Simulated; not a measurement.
# I7Au2NbLi2, r2SCAN: a self-consistent calculation at fixed positions

Program: an electronic-structure code (development build), plane waves with its own PAW datasets. The cell is a crystal's, with a point defect. It was generated, and needn't be a real material.

## Input

Lengths are in Å, energies in eV and positions fractional. Keys for the starting density, mixing and convergence are left out.

```yaml
crystal:
  lattice:
    - [10.531791, -0.477208, 5.594052]
    - [-0.163431, 4.448994, -0.034078]
    - [-3.591305, 0.092184, 5.907369]
  atoms:
    - { symbol: I, position: [0.102715, 0.963242, 0.312197] }
    - { symbol: I, position: [0.382064, 0.500229, 0.164404] }
    - { symbol: I, position: [0.873645, 0.012466, 0.683286] }
    - { symbol: I, position: [0.633892, 0.551484, 0.81604] }
    - { symbol: Au, position: [0.984355, 0.024074, 0.001788] }
    - { symbol: Au, position: [0.500285, 0.516982, 0.536648] }
    - { symbol: Nb, position: [0.148948, 0.307406, 0.827932] }
    - { symbol: I, position: [0.369616, 0.879737, 0.647551] }
    - { symbol: I, position: [0.864837, 0.668812, 0.187671] }
    - { symbol: I, position: [0.658431, 0.157481, 0.344317] }
    - { symbol: Li, position: [0.007627, 0.555396, 0.467914] }
    - { symbol: Li, position: [0.497423, 0.038381, 0.029985] }
kpoints:
  mp_grid: { grid: [2, 4, 3], shift: [0.5, 0.5, 0.0] }
magnetization:
  spin_polarized: false
scf:
  occupations: { method: methfessel_paxton, width: 0.1382 }
  lower_state_search: "off"
hamiltonian:
  pseudopotentials: { kind: paw }
  xc: r2scan
basis:
  ecutwfc: 500
```

## Result

- Free energy: -83995.0381 eV per cell, -6999.5865 eV per atom (its zero depends on the PAW datasets)
- Energy extrapolated to zero smearing: -83995.0376 eV per cell
- Valence electrons: 176
- k-points at the start of the run: 12
- Spin: not polarised

Electrons near each atom are the smooth valence density's integral over a sphere (radii in Å: I 1.40, Au 1.40, Nb 1.40, Li 1.40). The spheres may overlap, only waves up to 11 Å⁻¹ are summed, and the values aren't ionic charges.

| Atom | Electrons |
|---|---|
| I 1 | 15.22 |
| I 2 | 15.12 |
| I 3 | 15.14 |
| I 4 | 15.21 |
| Au 5 | 18.24 |
| Au 6 | 18.00 |
| Nb 7 | 10.92 |
| I 8 | 15.15 |
| I 9 | 15.27 |
| I 10 | 15.09 |
| Li 11 | 2.90 |
| Li 12 | 2.52 |

Long-wave Fourier components of the smooth valence density, as its integral over the cell times exp(-iG·r), in electrons:

| h k l | d, Å | Re | Im |
|---|---|---|---|
| 1 0 0 | 11.881 | -0.58 | 8.84 |
| 0 0 1 | 6.901 | -4.15 | -1.31 |
| 1 0 -1 | 6.120 | 26.7 | 9.65 |
| 2 0 0 | 5.941 | 29.2 | 9.15 |
| 1 0 1 | 5.826 | 26.8 | -9.88 |
| 2 0 -1 | 4.634 | 1.42 | 4.40 |
| 0 1 0 | 4.438 | 7.30 | 6.58 |
| 2 0 1 | 4.381 | -0.55 | 3.34 |
| 1 -1 0 | 4.263 | 45.2 | 0.83 |
| 1 1 0 | 4.060 | 44.2 | -1.81 |
| 3 0 0 | 3.960 | 7.31 | -3.64 |
| 0 1 1 | 3.770 | -0.49 | -1.73 |
| 0 1 -1 | 3.697 | -2.77 | -3.92 |
| 1 -1 -1 | 3.695 | 40.5 | -3.25 |

This state isn't known to be the ground state.
